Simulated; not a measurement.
# LaWO3, r2SCAN: a self-consistent calculation at fixed positions

Program: an electronic-structure code (development build), plane waves with its own PAW datasets. The cell is a known structure type with other elements put in, at an estimated volume. It was generated, and needn't be a real material.

## Input

Lengths are in Å, energies in eV and positions fractional. Keys for the starting density, mixing and convergence are left out.

```yaml
crystal:
  lattice:
    - [4.123266, 0.0, 0.0]
    - [0.0, 4.123266, 0.0]
    - [0.0, 0.0, 4.123266]
  atoms:
    - { symbol: La, position: [0.0, 0.0, 0.0] }
    - { symbol: W, position: [0.5, 0.5, 0.5] }
    - { symbol: O, position: [0.5, 0.5, 0.0] }
    - { symbol: O, position: [0.0, 0.5, 0.5] }
    - { symbol: O, position: [0.5, 0.0, 0.5] }
kpoints:
  mp_grid: { grid: [5, 5, 5], shift: [0.0, 0.0, 0.0] }
magnetization:
  spin_polarized: false
scf:
  occupations: { method: fermi_dirac }
  lower_state_search: "off"
hamiltonian:
  pseudopotentials: { kind: paw }
  xc: r2scan
basis:
  ecutwfc: 500
```

## Result

- Free energy: -18371.9148 eV per cell, -3674.3830 eV per atom (its zero depends on the PAW datasets)
- Energy extrapolated to zero smearing: -18371.8366 eV per cell
- Valence electrons: 43
- k-points at the start of the run: 10
- Spin: not polarised

Electrons near each atom are the smooth valence density's integral over a sphere (radii in Å: La 1.40, W 1.40, O 0.95). The spheres may overlap, only waves up to 11 Å⁻¹ are summed, and the values aren't ionic charges.

| Atom | Electrons |
|---|---|
| La 1 | 8.08 |
| W 2 | 12.80 |
| O 3 | 5.74 |
| O 4 | 5.74 |
| O 5 | 5.74 |

Long-wave Fourier components of the smooth valence density, as its integral over the cell times exp(-iG·r), in electrons:

| h k l | d, Å | Re | Im |
|---|---|---|---|
| 0 0 1 | 4.123 | -8.76 | 0.00 |
| 0 1 0 | 4.123 | -8.76 | 0.00 |
| 1 0 0 | 4.123 | -8.76 | 0.00 |
| 0 1 1 | 2.916 | 6.44 | 0.00 |
| 0 1 -1 | 2.916 | 6.44 | 0.00 |
| 1 0 1 | 2.916 | 6.44 | 0.00 |
| 1 0 -1 | 2.916 | 6.44 | 0.00 |
| 1 1 0 | 2.916 | 6.44 | 0.00 |
| 1 -1 0 | 2.916 | 6.44 | 0.00 |
| 1 1 1 | 2.381 | 8.30 | 0.00 |
| 1 1 -1 | 2.381 | 8.30 | 0.00 |
| 1 -1 1 | 2.381 | 8.30 | 0.00 |
| 1 -1 -1 | 2.381 | 8.30 | 0.00 |
| 0 0 2 | 2.062 | 15.2 | 0.00 |

This state isn't known to be the ground state.
